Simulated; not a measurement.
# Ti2, r2SCAN: a self-consistent calculation at fixed positions

Program: an electronic-structure code (development build), plane waves with its own PAW datasets. The cell matches entry 9016190 of the Crystallography Open Database, at 1.001 times its volume per atom.

## Input

Lengths are in Å, energies in eV and positions fractional. Keys for the starting density, mixing and convergence are left out.

```yaml
crystal:
  lattice:
    - [1.475626, 2.555854, 0.0]
    - [-1.475626, 2.555854, 0.0]
    - [0.0, 0.0, 4.681986]
  atoms:
    - { symbol: Ti, position: [0.33333, 0.33334, 0.25] }
    - { symbol: Ti, position: [0.66666, 0.66667, 0.75] }
kpoints:
  mp_grid: { grid: [7, 7, 4], shift: [0.0, 0.0, 0.0] }
magnetization:
  spin_polarized: false
scf:
  occupations: { method: fermi_dirac }
  lower_state_search: "off"
hamiltonian:
  pseudopotentials: { kind: paw }
  xc: r2scan
basis:
  ecutwfc: 500
```

## Result

- Free energy: -5008.7705 eV per cell, -2504.3852 eV per atom (its zero depends on the PAW datasets)
- Energy extrapolated to zero smearing: -5008.7398 eV per cell
- Valence electrons: 24
- k-points at the start of the run: 24
- Spin: not polarised

Electrons near each atom are the smooth valence density's integral over a sphere (radii in Å: Ti 1.40). The spheres may overlap, only waves up to 11 Å⁻¹ are summed, and the values aren't ionic charges.

| Atom | Electrons |
|---|---|
| Ti 1 | 10.88 |
| Ti 2 | 10.88 |

Long-wave Fourier components of the smooth valence density, as its integral over the cell times exp(-iG·r), in electrons:

| h k l | d, Å | Re | Im |
|---|---|---|---|
| 0 1 0 | 2.556 | -6.31 | 0.00 |
| 1 0 0 | 2.556 | -6.31 | 0.00 |
| 1 1 0 | 2.556 | -6.31 | 0.00 |
| 0 0 2 | 2.341 | -11.5 | 0.00 |
| 0 1 1 | 2.243 | -9.44 | 0.00 |
| 0 1 -1 | 2.243 | 9.44 | 0.00 |
| 1 0 1 | 2.243 | -9.44 | 0.00 |
| 1 0 -1 | 2.243 | 9.44 | 0.00 |
| 1 1 1 | 2.243 | 9.44 | 0.00 |
| 1 1 -1 | 2.243 | -9.44 | 0.00 |
| 0 1 2 | 1.726 | 4.00 | 0.00 |
| 0 1 -2 | 1.726 | 4.00 | 0.00 |
| 1 0 2 | 1.726 | 4.00 | 0.00 |
| 1 0 -2 | 1.726 | 4.00 | 0.00 |

This state isn't known to be the ground state.
